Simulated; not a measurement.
# Br4Be2, PBE: a self-consistent calculation at fixed positions

Program: an electronic-structure code (development build), plane waves with its own PAW datasets. The cell is a known structure type with other elements put in, then strained and with its atoms displaced. It was generated, and needn't be a real material.

## Input

Lengths are in Å, energies in eV and positions fractional. Keys for the starting density, mixing and convergence are left out.

```yaml
crystal:
  lattice:
    - [-0.009855, 0.154205, 5.543868]
    - [5.414797, 0.016153, -0.009964]
    - [2.727313, 4.937021, -2.632255]
  atoms:
    - { symbol: Br, position: [0.110317, 0.09283, 0.229326] }
    - { symbol: Br, position: [0.88375, 0.883916, 0.770622] }
    - { symbol: Br, position: [0.402795, 0.319801, 0.780582] }
    - { symbol: Br, position: [0.621741, 0.688665, 0.23625] }
    - { symbol: Be, position: [0.253742, 0.002601, 0.012014] }
    - { symbol: Be, position: [0.748048, 0.02697, 0.98368] }
kpoints:
  mp_grid: { grid: [4, 4, 4], shift: [0.0, 0.5, 0.0] }
magnetization:
  spin_polarized: false
scf:
  occupations: { method: fermi_dirac }
  lower_state_search: "off"
hamiltonian:
  pseudopotentials: { kind: paw }
  xc: pbe
basis:
  ecutwfc: 420
```

## Result

- Free energy: -11323.9003 eV per cell, -1887.3167 eV per atom (its zero depends on the PAW datasets)
- Energy extrapolated to zero smearing: -11323.9003 eV per cell
- Valence electrons: 32
- k-points at the start of the run: 32
- Spin: not polarised

Electrons near each atom are the smooth valence density's integral over a sphere (radii in Å: Br 1.40, Be 1.31). The spheres may overlap, only waves up to 11 Å⁻¹ are summed, and the values aren't ionic charges.

| Atom | Electrons |
|---|---|
| Br 1 | 6.26 |
| Br 2 | 6.17 |
| Br 3 | 6.27 |
| Br 4 | 6.22 |
| Be 5 | 2.44 |
| Be 6 | 2.60 |

Long-wave Fourier components of the smooth valence density, as its integral over the cell times exp(-iG·r), in electrons:

| h k l | d, Å | Re | Im |
|---|---|---|---|
| 0 0 1 | 5.000 | 5.16 | -0.07 |
| 1 0 0 | 4.965 | -0.19 | 0.79 |
| 0 1 1 | 4.774 | 5.68 | -1.16 |
| 0 1 0 | 4.749 | 6.09 | 0.50 |
| 1 0 -1 | 4.732 | 0.25 | 0.29 |
| 1 -1 -1 | 3.879 | -1.16 | -0.09 |
| 1 1 0 | 3.864 | -0.48 | 0.41 |
| 1 1 1 | 3.124 | -11.9 | 0.43 |
| 1 -1 0 | 3.119 | 11.4 | -0.59 |
| 1 -1 -2 | 3.014 | -11.1 | 0.03 |
| 1 1 -1 | 2.994 | 11.0 | 0.24 |
| 1 0 1 | 2.930 | -0.30 | -0.43 |
| 0 1 2 | 2.846 | -0.72 | -0.89 |
| 0 1 -1 | 2.831 | -0.55 | 0.03 |

This state isn't known to be the ground state.
